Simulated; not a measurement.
# ScCoSb, PBE: a self-consistent calculation at fixed positions

Program: an electronic-structure code (development build), plane waves with its own PAW datasets. The cell is a known structure type with other elements put in, then strained and with its atoms displaced. It was generated, and needn't be a real material.

## Input

Lengths are in Å, energies in eV and positions fractional. Keys for the starting density, mixing and convergence are left out.

```yaml
crystal:
  lattice:
    - [-0.01224, 3.049172, 3.066633]
    - [3.029446, 0.011125, 3.043269]
    - [3.030429, 3.026791, 0.010142]
  atoms:
    - { symbol: Sc, position: [0.507363, 0.514668, 0.484477] }
    - { symbol: Co, position: [0.269737, 0.261709, 0.252462] }
    - { symbol: Sb, position: [0.980279, 0.002761, 0.02147] }
kpoints:
  mp_grid: { grid: [5, 5, 5], shift: [0.5, 0.5, 0.5] }
magnetization:
  spin_polarized: false
scf:
  occupations: { method: fermi_dirac }
  lower_state_search: "off"
hamiltonian:
  pseudopotentials: { kind: paw }
  xc: pbe
basis:
  ecutwfc: 420
```

## Result

- Free energy: -13748.3188 eV per cell, -4582.7729 eV per atom (its zero depends on the PAW datasets)
- Energy extrapolated to zero smearing: -13748.2630 eV per cell
- Valence electrons: 43
- k-points at the start of the run: 63
- Spin: not polarised

Electrons near each atom are the smooth valence density's integral over a sphere (radii in Å: Sc 1.40, Co 1.39, Sb 1.40). The spheres may overlap, only waves up to 11 Å⁻¹ are summed, and the values aren't ionic charges.

| Atom | Electrons |
|---|---|
| Sc 1 | 9.75 |
| Co 2 | 16.94 |
| Sb 3 | 13.36 |

Long-wave Fourier components of the smooth valence density, as the integral over the cell of the density times exp(-iG·r), in electrons:

| h k l | d, Å | Re | Im |
|---|---|---|---|
| 1 0 0 | 3.532 | 1.09 | -12.0 |
| 1 1 1 | 3.513 | 5.76 | 13.3 |
| 0 0 1 | 3.497 | 2.58 | -15.7 |
| 0 1 0 | 3.496 | 1.88 | -13.1 |
| 1 1 0 | 3.050 | 2.79 | 2.58 |
| 0 1 1 | 3.036 | 2.57 | -0.19 |
| 1 0 1 | 3.032 | 2.73 | 2.01 |
| 2 1 1 | 2.162 | 20.5 | -3.16 |
| 1 0 -1 | 2.156 | 20.7 | -0.12 |
| 1 -1 0 | 2.149 | 20.9 | 0.58 |
| 1 2 1 | 2.147 | 20.5 | -3.75 |
| 1 1 2 | 2.142 | 20.6 | -3.07 |
| 0 1 -1 | 2.139 | 20.7 | -0.69 |
| 2 1 0 | 1.846 | 4.37 | 10.2 |

This state isn't known to be the ground state. Spin polarisation was switched off, and a magnetic state may lie much lower.
